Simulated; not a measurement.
# Ti2O4, PBE: a self-consistent calculation at fixed positions

Program: an electronic-structure code (development build), plane waves with its own PAW datasets. The cell is strained, with displaced atoms. It was generated, and needn't be a real material.

## Input

Lengths are in Å, energies in eV and positions fractional. Keys for the starting density, mixing and convergence are left out.

```yaml
crystal:
  lattice:
    - [-1.91842349, 1.91294659, 4.83264564]
    - [1.8980638, -1.93534424, 4.83345568]
    - [1.90833486, 1.92525562, -4.84154818]
  atoms:
    - { symbol: Ti, position: [0.03707125, 0.00361643, 0.00764431] }
    - { symbol: Ti, position: [0.73892066, 0.23844718, 0.48182947] }
    - { symbol: O, position: [0.16620558, 0.174602, 0.99290531] }
    - { symbol: O, position: [0.92181599, 0.37448624, 0.47637389] }
    - { symbol: O, position: [0.57318468, 0.0556563, 0.46351669] }
    - { symbol: O, position: [0.8105452, 0.80417625, 0.9743815] }
kpoints:
  mp_grid: { grid: [5, 5, 7], shift: [0.0, 0.0, 0.5] }
magnetization:
  spin_polarized: false
scf:
  occupations: { method: fermi_dirac, width: 0.0229 }
  lower_state_search: "off"
hamiltonian:
  pseudopotentials: { kind: paw }
  xc: pbe
basis:
  ecutwfc: 420
```

## Result

- Free energy: -7269.2534 eV per cell, -1211.5422 eV per atom (its zero depends on the PAW datasets)
- Energy extrapolated to zero smearing: -7269.2534 eV per cell
- Valence electrons: 48
- k-points at the start of the run: 88
- Spin: not polarised

Electrons near each atom are the smooth valence density's integral over a sphere (radii in Å: Ti 1.40, O 0.95). The spheres may overlap, only waves up to 11 Å⁻¹ are summed, and the values aren't ionic charges.

| Atom | Electrons |
|---|---|
| Ti 1 | 13.02 |
| Ti 2 | 13.88 |
| O 3 | 6.09 |
| O 4 | 5.97 |
| O 5 | 6.02 |
| O 6 | 5.78 |

Long-wave Fourier components of the smooth valence density, as its integral over the cell times exp(-iG·r), in electrons:

| h k l | d, Å | Re | Im |
|---|---|---|---|
| 1 1 -1 | 4.833 | -1.79 | -2.12 |
| 0 1 -1 | 3.573 | 12.7 | 13.9 |
| 1 0 0 | 3.562 | 11.5 | 11.1 |
| 1 0 -1 | 3.547 | 11.6 | -14.4 |
| 0 1 0 | 3.537 | 13.7 | -13.1 |
| 1 -1 0 | 2.710 | 0.04 | 0.37 |
| 0 0 1 | 2.696 | 0.12 | -1.81 |
| 1 2 -2 | 2.473 | -2.36 | 0.51 |
| 2 1 -2 | 2.464 | -3.05 | -4.11 |
| 2 1 -1 | 2.462 | -2.00 | -1.71 |
| 1 2 -1 | 2.454 | -0.23 | -3.72 |
| 2 2 -2 | 2.417 | 4.96 | -2.59 |
| 0 2 -1 | 2.364 | 4.18 | -0.68 |
| 2 0 -1 | 2.363 | 2.96 | -1.79 |

This state isn't known to be the ground state.
